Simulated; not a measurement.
# MgCl, r2SCAN: a self-consistent calculation at fixed positions

Program: an electronic-structure code (development build), plane waves with its own PAW datasets. The cell is a known structure type with other elements put in, at an estimated volume. It was generated, and needn't be a real material.

## Input

Lengths are in Å, energies in eV and positions fractional. Keys for the starting density, mixing and convergence are left out.

```yaml
crystal:
  lattice:
    - [3.517582, 0.0, 0.0]
    - [0.0, 3.517582, 0.0]
    - [0.0, 0.0, 3.517582]
  atoms:
    - { symbol: Mg, position: [0.0, 0.0, 0.0] }
    - { symbol: Cl, position: [0.5, 0.5, 0.5] }
kpoints:
  mp_grid: { grid: [5, 5, 5], shift: [0.0, 0.0, 0.0] }
magnetization:
  spin_polarized: false
scf:
  occupations: { method: fermi_dirac, width: 0.0302 }
  lower_state_search: "off"
hamiltonian:
  pseudopotentials: { kind: paw }
  xc: r2scan
basis:
  ecutwfc: 500
```

## Result

- Free energy: -3011.2031 eV per cell, -1505.6016 eV per atom (its zero depends on the PAW datasets)
- Energy extrapolated to zero smearing: -3011.2026 eV per cell
- Valence electrons: 17
- k-points at the start of the run: 10
- Spin: not polarised

Electrons near each atom are the smooth valence density's integral over a sphere (radii in Å: Mg 1.40, Cl 1.28). The spheres may overlap, only waves up to 11 Å⁻¹ are summed, and the values aren't ionic charges.

| Atom | Electrons |
|---|---|
| Mg 1 | 8.65 |
| Cl 2 | 6.20 |

Long-wave Fourier components of the smooth valence density, as its integral over the cell times exp(-iG·r), in electrons:

| h k l | d, Å | Re | Im |
|---|---|---|---|
| 0 0 1 | 3.518 | 3.23 | 0.00 |
| 0 1 0 | 3.518 | 3.23 | 0.00 |
| 1 0 0 | 3.518 | 3.23 | 0.00 |
| 0 1 1 | 2.487 | 8.99 | 0.00 |
| 0 1 -1 | 2.487 | 8.99 | 0.00 |
| 1 0 1 | 2.487 | 8.99 | 0.00 |
| 1 0 -1 | 2.487 | 8.99 | 0.00 |
| 1 1 0 | 2.487 | 8.99 | 0.00 |
| 1 -1 0 | 2.487 | 8.99 | 0.00 |
| 1 1 1 | 2.031 | 4.41 | 0.00 |
| 1 1 -1 | 2.031 | 4.41 | 0.00 |
| 1 -1 1 | 2.031 | 4.41 | 0.00 |
| 1 -1 -1 | 2.031 | 4.41 | 0.00 |
| 0 0 2 | 1.759 | 6.04 | 0.00 |

This state isn't known to be the ground state.
